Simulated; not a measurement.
# Cs2AgAuCl6, BLYP: a self-consistent calculation at fixed positions

Program: an electronic-structure code (development build), plane waves with its own PAW datasets. The cell is disordered. It was generated, and needn't be a real material.

## Input

Lengths are in Å, energies in eV and positions fractional. Keys for the starting density, mixing and convergence are left out.

```yaml
crystal:
  lattice:
    - [6.748363, 1.270251, 1.611997]
    - [-0.762641, 8.420252, 0.032297]
    - [-0.979961, 0.817762, 5.194623]
  atoms:
    - { symbol: Cs, position: [0.639378, 0.517854, 0.772561] }
    - { symbol: Cs, position: [0.584867, 0.013197, 0.122613] }
    - { symbol: Ag, position: [0.291085, 0.658797, 0.266021] }
    - { symbol: Au, position: [0.14447, 0.381172, 0.645586] }
    - { symbol: Cl, position: [0.273294, 0.064901, 0.636379] }
    - { symbol: Cl, position: [0.834363, 0.159426, 0.559186] }
    - { symbol: Cl, position: [0.895335, 0.66726, 0.220192] }
    - { symbol: Cl, position: [0.255964, 0.351032, 0.137505] }
    - { symbol: Cl, position: [0.04584, 0.893061, 0.922607] }
    - { symbol: Cl, position: [0.084405, 0.093654, 0.216661] }
kpoints:
  mp_grid: { grid: [3, 2, 4], shift: [0.0, 0.0, 0.0] }
magnetization:
  spin_polarized: false
scf:
  occupations: { method: methfessel_paxton, width: 0.1518 }
  lower_state_search: "off"
hamiltonian:
  pseudopotentials: { kind: paw }
  xc: blyp
basis:
  ecutwfc: 420
```

## Result

- Free energy: -38670.7227 eV per cell, -3867.0723 eV per atom (its zero depends on the PAW datasets)
- Energy extrapolated to zero smearing: -38670.7185 eV per cell
- Valence electrons: 98
- k-points at the start of the run: 14
- Spin: not polarised

Electrons near each atom are the smooth valence density's integral over a sphere (radii in Å: Cs 1.40, Ag 1.40, Au 1.40, Cl 1.28). The spheres may overlap, only waves up to 11 Å⁻¹ are summed, and the values aren't ionic charges.

| Atom | Electrons |
|---|---|
| Cs 1 | 6.67 |
| Cs 2 | 6.69 |
| Ag 3 | 17.80 |
| Au 4 | 17.57 |
| Cl 5 | 6.15 |
| Cl 6 | 6.15 |
| Cl 7 | 6.14 |
| Cl 8 | 6.13 |
| Cl 9 | 6.06 |
| Cl 10 | 6.12 |

Long-wave Fourier components of the smooth valence density, as the integral over the cell of the density times exp(-iG·r), in electrons:

| h k l | d, Å | Re | Im |
|---|---|---|---|
| 0 1 0 | 8.300 | -9.87 | -4.05 |
| 1 0 0 | 7.010 | 13.8 | -29.4 |
| 1 1 0 | 5.588 | -1.25 | 4.46 |
| 0 0 1 | 5.260 | -4.51 | -8.25 |
| 1 -1 0 | 5.150 | 2.14 | 19.3 |
| 0 1 1 | 4.821 | 28.0 | 8.52 |
| 1 0 1 | 4.332 | -12.8 | 11.2 |
| 1 1 1 | 4.176 | 13.8 | -7.96 |
| 0 2 0 | 4.150 | 4.96 | -8.61 |
| 0 1 -1 | 4.141 | -13.2 | 11.7 |
| 1 0 -1 | 4.093 | 2.95 | 0.01 |
| 1 -1 -1 | 3.795 | -0.36 | -21.6 |
| 1 2 0 | 3.708 | 0.43 | 12.9 |
| 1 -1 1 | 3.574 | 9.73 | -1.91 |

This state isn't known to be the ground state.
